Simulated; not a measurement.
# I2Se4Al2, r2SCAN: a self-consistent calculation at fixed positions

Program: an electronic-structure code (development build), plane waves with its own PAW datasets. The cell is a known structure type with other elements put in, then strained and with its atoms displaced. It was generated, and needn't be a real material.

## Input

Lengths are in Å, energies in eV and positions fractional. Keys for the starting density, mixing and convergence are left out.

```yaml
crystal:
  lattice:
    - [-0.002225, 6.543181, 0.001599]
    - [6.545699, -0.002225, 0.003196]
    - [3.268852, 3.269034, -5.900946]
  atoms:
    - { symbol: I, position: [0.008912, 0.005182, 0.98933] }
    - { symbol: I, position: [0.770536, 0.256286, 0.482567] }
    - { symbol: Se, position: [0.374501, 0.399438, 0.753686] }
    - { symbol: Se, position: [0.605942, 0.137708, 0.2455] }
    - { symbol: Se, position: [0.890562, 0.866895, 0.736344] }
    - { symbol: Se, position: [0.159138, 0.616571, 0.248228] }
    - { symbol: Al, position: [0.48978, 0.507246, 0.004637] }
    - { symbol: Al, position: [0.240825, 0.741978, 0.515952] }
kpoints:
  mp_grid: { grid: [3, 3, 3], shift: [0.0, 0.0, 0.0] }
magnetization:
  spin_polarized: false
scf:
  occupations: { method: tetrahedron }
  lower_state_search: "off"
hamiltonian:
  pseudopotentials: { kind: paw }
  xc: r2scan
basis:
  ecutwfc: 500
```

## Result

- Free energy: -38047.6201 eV per cell, -4755.9525 eV per atom (its zero depends on the PAW datasets)
- Valence electrons: 104
- k-points at the start of the run: 14
- Spin: not polarised

Electrons near each atom are the smooth valence density's integral over a sphere (radii in Å: I 1.40, Se 1.40, Al 1.40). The spheres may overlap, only waves up to 11 Å⁻¹ are summed, and the values aren't ionic charges.

| Atom | Electrons |
|---|---|
| I 1 | 15.03 |
| I 2 | 15.04 |
| Se 3 | 14.94 |
| Se 4 | 14.90 |
| Se 5 | 14.94 |
| Se 6 | 14.98 |
| Al 7 | 1.76 |
| Al 8 | 1.72 |

Long-wave Fourier components of the smooth valence density, as its integral over the cell times exp(-iG·r), in electrons:

| h k l | d, Å | Re | Im |
|---|---|---|---|
| 0 0 1 | 5.903 | -0.25 | -0.56 |
| 0 1 0 | 5.727 | 8.66 | -12.2 |
| 1 0 0 | 5.724 | 12.0 | 7.33 |
| 0 1 1 | 5.722 | 7.19 | 11.3 |
| 1 0 1 | 5.722 | 8.99 | -9.01 |
| 1 -1 0 | 4.629 | 0.50 | 2.01 |
| 1 1 1 | 4.626 | 0.08 | 1.19 |
| 1 -1 1 | 3.643 | 24.3 | 48.4 |
| 1 1 0 | 3.643 | 28.5 | 45.3 |
| 1 -1 -1 | 3.642 | 22.6 | -50.4 |
| 1 1 2 | 3.639 | 23.4 | -46.9 |
| 0 1 -1 | 3.374 | 14.1 | 8.68 |
| 1 0 -1 | 3.373 | 8.23 | -15.9 |
| 1 0 2 | 3.372 | 13.3 | 13.3 |

This state isn't known to be the ground state.
